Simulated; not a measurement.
# CdCl2LuB2Co3, a composed functional: a self-consistent calculation at fixed positions

Program: an electronic-structure code (development build), plane waves with its own PAW datasets. The cell is a stack of two films. It was generated, and needn't be a real material.

## Input

Lengths are in Å, energies in eV and positions fractional. Keys for the starting density, mixing and convergence are left out.

```yaml
crystal:
  lattice:
    - [5.643501, -0.004605, 0.001549]
    - [-0.602765, 3.380937, 0.001393]
    - [0.002236, 0.003755, 8.143099]
  atoms:
    - { symbol: Cd, position: [0.225441, 0.299419, 0.073895] }
    - { symbol: Cl, position: [0.017591, 0.15609, 0.421538] }
    - { symbol: Cl, position: [0.451072, 0.918547, 0.179512] }
    - { symbol: Lu, position: [0.209178, 0.638622, 0.616495] }
    - { symbol: B, position: [0.689642, 0.702475, 0.756617] }
    - { symbol: B, position: [0.190206, 0.664877, 0.889258] }
    - { symbol: Co, position: [0.977426, 0.202116, 0.834316], spin: 3.0 }
    - { symbol: Co, position: [0.401009, 0.178162, 0.828603], spin: 3.0 }
    - { symbol: Co, position: [0.648447, 0.152287, 0.612387], spin: 3.0 }
kpoints:
  mp_grid: { grid: [3, 5, 3], shift: [0.0, 0.0, 0.5] }
magnetization:
  spin_polarized: true
scf:
  occupations: { method: fermi_dirac }
hamiltonian:
  pseudopotentials: { kind: paw }
  xc: { exchange: r2scan, correlation: pbe }
basis:
  ecutwfc: 500
```

## Result

- Free energy: -40880.6378 eV per cell, -4542.2931 eV per atom (its zero depends on the PAW datasets)
- Energy extrapolated to zero smearing: -40880.5851 eV per cell
- Valence electrons: 116
- k-points at the start of the run: 23
- Spin: collinear
- Total spin moment of the cell: about 3.2 μB

Electrons near each atom are the smooth valence density's integral over a sphere (radii in Å: Cd 1.40, Cl 1.28, Lu 1.40, B 1.15, Co 1.39). The spheres may overlap, only waves up to 11 Å⁻¹ are summed, and the values aren't ionic charges. The spin moments are the program's own, from other spheres that don't overlap.

| Atom | Electrons | Spin moment, μB |
|---|---|---|
| Cd 1 | 19.42 | 0.00 |
| Cl 2 | 6.36 | 0.00 |
| Cl 3 | 6.47 | 0.00 |
| Lu 4 | 23.26 | -0.04 |
| B 5 | 2.64 | -0.06 |
| B 6 | 3.34 | -0.07 |
| Co 7 | 17.09 | 1.03 |
| Co 8 | 17.27 | 0.77 |
| Co 9 | 16.71 | 1.55 |

Long-wave Fourier components of the smooth valence density, as its integral over the cell times exp(-iG·r), in electrons:

| h k l | d, Å | Re | Im |
|---|---|---|---|
| 0 0 1 | 8.143 | 2.25 | 41.8 |
| 1 0 0 | 5.555 | 1.99 | -35.3 |
| 1 0 1 | 4.590 | 2.64 | -12.8 |
| 1 0 -1 | 4.588 | -1.33 | -13.8 |
| 0 0 2 | 4.072 | -3.28 | -19.7 |
| 0 1 0 | 3.380 | 5.64 | -33.6 |
| 1 0 2 | 3.285 | -7.08 | 4.36 |
| 1 0 -2 | 3.283 | 17.9 | -17.1 |
| 1 -1 0 | 3.144 | -13.5 | 17.5 |
| 0 1 1 | 3.123 | 13.4 | -18.5 |
| 0 1 -1 | 3.121 | -8.20 | -23.5 |
| 1 -1 -1 | 2.934 | 29.2 | 16.3 |
| 1 -1 1 | 2.933 | 28.7 | -18.9 |
| 2 0 0 | 2.777 | -10.7 | -9.23 |

This state isn't known to be the ground state.
